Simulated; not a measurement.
# As4Sr4, a composed functional: a self-consistent calculation at fixed positions

Program: an electronic-structure code (development build), plane waves with its own PAW datasets. The cell is a known structure type with other elements put in, at an estimated volume. It was generated, and needn't be a real material.

## Input

Lengths are in Å, energies in eV and positions fractional. Keys for the starting density, mixing and convergence are left out.

```yaml
crystal:
  lattice:
    - [8.368702, 0.0, 0.0]
    - [0.0, 4.816088, 0.0]
    - [0.0, 0.0, 6.429506]
  atoms:
    - { symbol: As, position: [0.033, 0.25, 0.631] }
    - { symbol: As, position: [0.467, 0.75, 0.131] }
    - { symbol: As, position: [0.533, 0.25, 0.869] }
    - { symbol: As, position: [0.967, 0.75, 0.369] }
    - { symbol: Sr, position: [0.18, 0.25, 0.129] }
    - { symbol: Sr, position: [0.32, 0.75, 0.629] }
    - { symbol: Sr, position: [0.68, 0.25, 0.371] }
    - { symbol: Sr, position: [0.82, 0.75, 0.871] }
kpoints:
  mp_grid: { grid: [1, 2, 2], shift: [0, 0, 0] }
magnetization:
  spin_polarized: false
scf:
  occupations: { method: gaussian, width: 0.2356 }
hamiltonian:
  pseudopotentials: { kind: paw }
  xc:
    exchange: hjs_pbesol
    correlation: pbesol
    exx: { coeff: 0.247, omega: 0.225 }
basis:
  ecutwfc: 420
```

## Result

The hybrid ran on the mesh above. Its free energy and density were then corrected to a 2×4×3 mesh, by adding the change that a PBEsol run showed between the two meshes.

- Free energy: -33347.6142 eV per cell, -4168.4518 eV per atom (its zero depends on the PAW datasets)
- Valence electrons: 100
- k-points at the start of the run: 4
- Spin: not polarised

Electrons near each atom are the smooth valence density's integral over a sphere (radii in Å: As 1.40, Sr 1.40). The spheres may overlap, only waves up to 11 Å⁻¹ are summed, and the values aren't ionic charges.

| Atom | Electrons |
|---|---|
| As 1 | 13.87 |
| As 2 | 13.87 |
| As 3 | 13.87 |
| As 4 | 13.87 |
| Sr 5 | 7.96 |
| Sr 6 | 7.96 |
| Sr 7 | 7.96 |
| Sr 8 | 7.96 |

Long-wave Fourier components of the smooth valence density, as the integral over the cell of the density times exp(-iG·r), in electrons:

| h k l | d, Å | Re | Im |
|---|---|---|---|
| 1 0 1 | 5.098 | -26.0 | 0.00 |
| 1 0 -1 | 5.098 | -26.0 | 0.00 |
| 2 0 0 | 4.184 | 27.9 | 0.00 |
| 0 1 1 | 3.855 | 17.3 | 0.00 |
| 0 1 -1 | 3.855 | -17.3 | 0.00 |
| 2 0 1 | 3.507 | 0.76 | 0.00 |
| 2 0 -1 | 3.507 | -0.76 | 0.00 |
| 1 1 1 | 3.501 | -7.26 | 0.00 |
| 1 1 -1 | 3.501 | -7.26 | 0.00 |
| 1 -1 1 | 3.501 | 7.26 | 0.00 |
| 1 -1 -1 | 3.501 | 7.26 | 0.00 |
| 0 0 2 | 3.215 | -4.26 | 0.00 |
| 2 1 0 | 3.159 | -31.7 | 0.00 |
| 2 -1 0 | 3.159 | 31.7 | 0.00 |

This state isn't known to be the ground state.
